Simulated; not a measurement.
# ErZn5, r2SCAN +U: a self-consistent calculation at fixed positions

Program: an electronic-structure code (development build), plane waves with its own PAW datasets. The cell matches entry 1524436 of the Crystallography Open Database, at 1.004 times its volume per atom.

## Input

Lengths are in Å, energies in eV and positions fractional. Keys for the starting density, mixing and convergence are left out.

```yaml
crystal:
  lattice:
    - [2.697919, 4.672928, 0.0]
    - [-2.697919, 4.672928, 0.0]
    - [0.0, 0.0, 4.191088]
  atoms:
    - { symbol: Er, position: [0.0, 0.0, 0.0] }
    - { symbol: Zn, position: [0.3333, 0.3334, 0.0] }
    - { symbol: Zn, position: [0.6666, 0.6667, 0.0] }
    - { symbol: Zn, position: [0.5, 0.5, 0.5] }
    - { symbol: Zn, position: [0.5, 0.0, 0.5] }
    - { symbol: Zn, position: [0.0, 0.5, 0.5] }
kpoints:
  mp_grid: { grid: [4, 4, 4], shift: [0.0, 0.0, 0.0] }
magnetization:
  spin_polarized: false
scf:
  occupations: { method: tetrahedron }
hamiltonian:
  pseudopotentials: { kind: paw }
  xc: r2scan
  hubbard:
    projectors: all-electron-ortho-atomic
    sites: [{ species: Zn, l: d, u_eff: 8.57 }]
basis:
  ecutwfc: 500
```

## Result

- Free energy: -28725.8656 eV per cell, -4787.6443 eV per atom (its zero depends on the PAW datasets)
- Valence electrons: 82
- k-points at the start of the run: 21
- Spin: not polarised

Electrons near each atom are the smooth valence density's integral over a sphere (radii in Å: Er 1.40, Zn 1.40). The spheres may overlap, only waves up to 11 Å⁻¹ are summed, and the values aren't ionic charges.

| Atom | Electrons |
|---|---|
| Er 1 | 19.83 |
| Zn 2 | 11.43 |
| Zn 3 | 11.43 |
| Zn 4 | 11.40 |
| Zn 5 | 11.40 |
| Zn 6 | 11.40 |

Eigenvalues of the Hubbard occupation matrices (for one spin):

- Zn 2 3d: 1.00 1.00 1.00 1.00 1.00
- Zn 3 3d: 1.00 1.00 1.00 1.00 1.00
- Zn 4 3d: 1.00 1.00 1.00 1.00 1.00
- Zn 5 3d: 1.00 1.00 1.00 1.00 1.00
- Zn 6 3d: 1.00 1.00 1.00 1.00 1.00

Long-wave Fourier components of the smooth valence density, as its integral over the cell times exp(-iG·r), in electrons:

| h k l | d, Å | Re | Im |
|---|---|---|---|
| 0 1 0 | 4.673 | -2.38 | 0.00 |
| 1 0 0 | 4.673 | -2.38 | 0.00 |
| 1 1 0 | 4.673 | -2.38 | 0.00 |
| 0 0 1 | 4.191 | 7.39 | 0.00 |
| 0 1 1 | 3.120 | 14.9 | 0.00 |
| 0 1 -1 | 3.120 | 14.9 | 0.00 |
| 1 0 1 | 3.120 | 14.9 | 0.00 |
| 1 0 -1 | 3.120 | 14.9 | 0.00 |
| 1 1 1 | 3.120 | 14.9 | 0.00 |
| 1 1 -1 | 3.120 | 14.9 | 0.00 |
| 1 -1 0 | 2.698 | 21.4 | 0.01 |
| 1 2 0 | 2.698 | 21.4 | -0.01 |
| 2 1 0 | 2.698 | 21.4 | 0.01 |
| 0 2 0 | 2.337 | 26.5 | 0.00 |

This state isn't known to be the ground state.
